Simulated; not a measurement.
# GaAl, a composed functional: a self-consistent calculation at fixed positions

Program: an electronic-structure code (development build), plane waves with its own PAW datasets. The cell is a known structure type with other elements put in, at an estimated volume. It was generated, and needn't be a real material.

## Input

Lengths are in Å, energies in eV and positions fractional. Keys for the starting density, mixing and convergence are left out.

```yaml
crystal:
  lattice:
    - [0.0, 3.498822, 0.0]
    - [3.498822, 0.0, 0.0]
    - [1.749411, 1.749411, -2.746316]
  atoms:
    - { symbol: Ga, position: [0.414, 0.414, 0.172] }
    - { symbol: Al, position: [0.0, 0.0, 0.0] }
kpoints:
  mp_grid: { grid: [4, 4, 4], shift: [0, 0, 0] }
magnetization:
  spin_polarized: false
scf:
  occupations: { method: cold, width: 0.0757 }
hamiltonian:
  pseudopotentials: { kind: paw }
  xc:
    exchange: pbe
    correlation: pbe
    exx: { coeff: 0.319, omega: 0.308 }
basis:
  ecutwfc: 420
```

## Result

The hybrid ran on the mesh above. Its free energy and density were then corrected to a 6×6×7 mesh, by adding the change that a PBE run showed between the two meshes.

- Free energy: -4320.3799 eV per cell, -2160.1900 eV per atom (its zero depends on the PAW datasets)
- Valence electrons: 16
- k-points at the start of the run: 13
- Spin: not polarised

Electrons near each atom are the smooth valence density's integral over a sphere (radii in Å: Ga 1.40, Al 1.40). The spheres may overlap, only waves up to 11 Å⁻¹ are summed, and the values aren't ionic charges.

| Atom | Electrons |
|---|---|
| Ga 1 | 12.36 |
| Al 2 | 2.33 |

Long-wave Fourier components of the smooth valence density, as its integral over the cell times exp(-iG·r), in electrons:

| h k l | d, Å | Re | Im |
|---|---|---|---|
| 0 1 0 | 2.951 | -7.27 | -4.68 |
| 0 1 1 | 2.951 | -7.27 | 4.69 |
| 1 0 0 | 2.951 | -7.27 | -4.68 |
| 1 0 1 | 2.951 | -7.27 | 4.69 |
| 0 0 1 | 2.746 | 4.33 | -7.59 |
| 1 1 1 | 2.474 | 8.12 | 0.00 |
| 1 -1 0 | 2.474 | 8.13 | 0.00 |
| 1 1 0 | 1.838 | 2.86 | 5.68 |
| 1 1 2 | 1.838 | 2.87 | -5.68 |
| 1 -1 1 | 1.838 | 2.87 | -5.68 |
| 1 -1 -1 | 1.838 | 2.87 | 5.68 |
| 0 2 1 | 1.749 | 6.04 | 0.00 |
| 2 0 1 | 1.749 | 6.04 | 0.00 |
| 0 1 2 | 1.622 | 0.16 | 5.78 |

This state isn't known to be the ground state.
